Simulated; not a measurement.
# Cu2F4C2, BLYP: a self-consistent calculation at fixed positions

Program: an electronic-structure code (development build), plane waves with its own PAW datasets. The cell is a known structure type with other elements put in, then strained and with its atoms displaced. It was generated, and needn't be a real material.

## Input

Lengths are in Å, energies in eV and positions fractional. Keys for the starting density, mixing and convergence are left out.

```yaml
crystal:
  lattice:
    - [3.334051, -0.062885, -0.031629]
    - [-1.721485, 3.039594, 0.02088]
    - [-0.093004, 0.0172, 9.589979]
  atoms:
    - { symbol: Cu, position: [0.019766, 0.983578, 0.514726] }
    - { symbol: Cu, position: [0.014796, 0.996212, 0.998014] }
    - { symbol: F, position: [0.613649, 0.280763, 0.38144] }
    - { symbol: F, position: [0.304435, 0.651026, 0.878248] }
    - { symbol: F, position: [0.689513, 0.352351, 0.127482] }
    - { symbol: F, position: [0.357655, 0.657045, 0.62236] }
    - { symbol: C, position: [0.68166, 0.353511, 0.247502] }
    - { symbol: C, position: [0.353643, 0.654337, 0.75532] }
kpoints:
  mp_grid: { grid: [6, 6, 2], shift: [0.0, 0.0, 0.5] }
magnetization:
  spin_polarized: false
scf:
  occupations: { method: methfessel_paxton, width: 0.2327 }
  lower_state_search: "off"
hamiltonian:
  pseudopotentials: { kind: paw }
  xc: blyp
basis:
  ecutwfc: 420
```

## Result

- Free energy: -16989.4905 eV per cell, -2123.6863 eV per atom (its zero depends on the PAW datasets)
- Energy extrapolated to zero smearing: -16989.4934 eV per cell
- Valence electrons: 74
- k-points at the start of the run: 36
- Spin: not polarised

Electrons near each atom are the smooth valence density's integral over a sphere (radii in Å: Cu 1.40, F 0.96, C 1.06). The spheres may overlap, only waves up to 11 Å⁻¹ are summed, and the values aren't ionic charges.

| Atom | Electrons |
|---|---|
| Cu 1 | 18.24 |
| Cu 2 | 18.25 |
| F 3 | 6.88 |
| F 4 | 7.02 |
| F 5 | 7.07 |
| F 6 | 6.93 |
| C 7 | 5.77 |
| C 8 | 5.68 |

Long-wave Fourier components of the smooth valence density, as its integral over the cell times exp(-iG·r), in electrons:

| h k l | d, Å | Re | Im |
|---|---|---|---|
| 0 0 1 | 9.589 | 0.00 | 1.87 |
| 0 0 2 | 4.794 | 28.0 | -2.52 |
| 0 0 3 | 3.196 | -0.28 | 4.80 |
| 0 1 0 | 3.007 | 16.4 | 1.30 |
| 1 -1 0 | 2.961 | 17.2 | -4.55 |
| 0 1 1 | 2.871 | -17.0 | 0.24 |
| 1 0 0 | 2.870 | 15.8 | -3.47 |
| 0 1 -1 | 2.866 | 14.1 | -0.85 |
| 1 -1 -1 | 2.844 | 15.1 | -1.05 |
| 1 -1 1 | 2.815 | -16.3 | 3.73 |
| 1 0 -1 | 2.761 | -12.4 | -0.83 |
| 1 0 1 | 2.738 | 17.5 | 2.09 |
| 0 1 2 | 2.550 | 29.7 | 1.17 |
| 0 1 -2 | 2.544 | 27.5 | 1.93 |

This state isn't known to be the ground state.
